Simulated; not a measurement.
# Lu12Si12Au12, a composed functional: a self-consistent calculation at fixed positions

Program: an electronic-structure code (development build), plane waves with its own PAW datasets. The cell is a slab in vacuum. It was generated, and needn't be a real material.

## Input

Lengths are in Å, energies in eV and positions fractional. Keys for the starting density, mixing and convergence are left out.

```yaml
crystal:
  lattice:
    - [4.295853, 0.0, 0.0]
    - [0.083649, 7.360409, 0.0]
    - [0.0, 0.0, 38.31936442]
  atoms:
    - { symbol: Lu, position: [0.222535, 0.997262, 0.2567355] }
    - { symbol: Lu, position: [0.726932, 0.009392, 0.35323444] }
    - { symbol: Lu, position: [0.191548, 0.022205, 0.44994387] }
    - { symbol: Lu, position: [0.669479, 0.026484, 0.54873968] }
    - { symbol: Lu, position: [0.150095, 0.027678, 0.64702774] }
    - { symbol: Lu, position: [0.612789, 0.049768, 0.74660917] }
    - { symbol: Lu, position: [0.239307, 0.508943, 0.25526303] }
    - { symbol: Lu, position: [0.703799, 0.507664, 0.35330091] }
    - { symbol: Lu, position: [0.200075, 0.50695, 0.45119662] }
    - { symbol: Lu, position: [0.664535, 0.522723, 0.54854027] }
    - { symbol: Lu, position: [0.135831, 0.54066, 0.64830173] }
    - { symbol: Lu, position: [0.601252, 0.539438, 0.74684459] }
    - { symbol: Si, position: [0.712786, 0.309037, 0.28871534] }
    - { symbol: Si, position: [0.21036, 0.308016, 0.38761177] }
    - { symbol: Si, position: [0.674511, 0.310733, 0.48408394] }
    - { symbol: Si, position: [0.157073, 0.318689, 0.58270527] }
    - { symbol: Si, position: [0.639179, 0.329823, 0.68007107] }
    - { symbol: Si, position: [0.114891, 0.337833, 0.77818004] }
    - { symbol: Si, position: [0.71666, 0.704328, 0.28840145] }
    - { symbol: Si, position: [0.209477, 0.706367, 0.38556693] }
    - { symbol: Si, position: [0.688016, 0.71832, 0.48543086] }
    - { symbol: Si, position: [0.137166, 0.726153, 0.58291206] }
    - { symbol: Si, position: [0.635716, 0.732017, 0.68142353] }
    - { symbol: Si, position: [0.09704, 0.745661, 0.77661894] }
    - { symbol: Au, position: [0.745976, 0.214808, 0.22181996] }
    - { symbol: Au, position: [0.225982, 0.232543, 0.32237812] }
    - { symbol: Au, position: [0.697554, 0.242302, 0.42080281] }
    - { symbol: Au, position: [0.1534, 0.241076, 0.51950261] }
    - { symbol: Au, position: [0.643968, 0.251762, 0.61638283] }
    - { symbol: Au, position: [0.137187, 0.253495, 0.71204814] }
    - { symbol: Au, position: [0.76095, 0.77723, 0.22497908] }
    - { symbol: Au, position: [0.230428, 0.783447, 0.32257384] }
    - { symbol: Au, position: [0.69053, 0.787383, 0.41966453] }
    - { symbol: Au, position: [0.17589, 0.800383, 0.51826648] }
    - { symbol: Au, position: [0.653461, 0.807642, 0.61534702] }
    - { symbol: Au, position: [0.109811, 0.815108, 0.71090524] }
kpoints:
  mp_grid: { grid: [4, 3, 1], shift: [0.5, 0.0, 0.0] }
magnetization:
  spin_polarized: false
scf:
  occupations: { method: fermi_dirac }
  lower_state_search: "off"
hamiltonian:
  pseudopotentials: { kind: paw }
  xc: { exchange: rpbe, correlation: lda }
efield:
  axis: 3
  dipole_correction: true
basis:
  ecutwfc: 420
```

## Result

- Free energy: -344862.7799 eV per cell, -9579.5217 eV per atom (its zero depends on the PAW datasets)
- Energy extrapolated to zero smearing: -344862.5788 eV per cell
- Valence electrons: 576
- k-points at the start of the run: 6
- Spin: not polarised

Electrons near each atom are the smooth valence density's integral over a sphere (radii in Å: Lu 1.40, Si 1.40, Au 1.40). The spheres may overlap, only waves up to 11 Å⁻¹ are summed, and the values aren't ionic charges.

| Atom | Electrons |
|---|---|
| Lu 1 | 22.80 |
| Lu 2 | 22.81 |
| Lu 3 | 22.81 |
| Lu 4 | 22.84 |
| Lu 5 | 22.84 |
| Lu 6 | 22.73 |
| Lu 7 | 22.82 |
| Lu 8 | 22.94 |
| Lu 9 | 22.92 |
| Lu 10 | 22.91 |
| Lu 11 | 22.92 |
| Lu 12 | 22.90 |
| Si 13 | 3.44 |
| Si 14 | 3.52 |
| Si 15 | 3.52 |
| Si 16 | 3.50 |
| Si 17 | 3.50 |
| Si 18 | 3.10 |
| Si 19 | 3.51 |
| Si 20 | 3.51 |
| Si 21 | 3.46 |
| Si 22 | 3.50 |
| Si 23 | 3.54 |
| Si 24 | 3.12 |
| Au 25 | 17.80 |
| Au 26 | 18.08 |
| Au 27 | 18.14 |
| Au 28 | 18.11 |
| Au 29 | 18.10 |
| Au 30 | 18.09 |
| Au 31 | 17.88 |
| Au 32 | 18.11 |
| Au 33 | 18.06 |
| Au 34 | 18.08 |
| Au 35 | 18.09 |
| Au 36 | 18.12 |

Long-wave Fourier components of the smooth valence density, as the integral over the cell of the density times exp(-iG·r), in electrons:

| h k l | d, Å | Re | Im |
|---|---|---|---|
| 0 0 1 | 38.319 | -301 | -17.8 |
| 0 0 2 | 19.160 | -82.3 | -9.58 |
| 0 0 3 | 12.773 | 72.9 | 13.2 |
| 0 0 4 | 9.580 | 71.3 | 18.3 |
| 0 0 5 | 7.664 | -12.5 | -4.53 |
| 0 1 0 | 7.360 | 24.1 | -3.32 |
| 0 1 1 | 7.228 | -9.73 | -1.15 |
| 0 1 -1 | 7.228 | -14.6 | 7.47 |
| 0 1 2 | 6.871 | -3.20 | -8.55 |
| 0 1 -2 | 6.871 | -4.88 | 1.61 |
| 0 0 6 | 6.387 | -58.8 | -25.4 |
| 0 1 3 | 6.377 | -2.09 | 9.40 |
| 0 1 -3 | 6.377 | 8.98 | -2.84 |
| 0 1 4 | 5.837 | 4.43 | 3.35 |

This state isn't known to be the ground state.
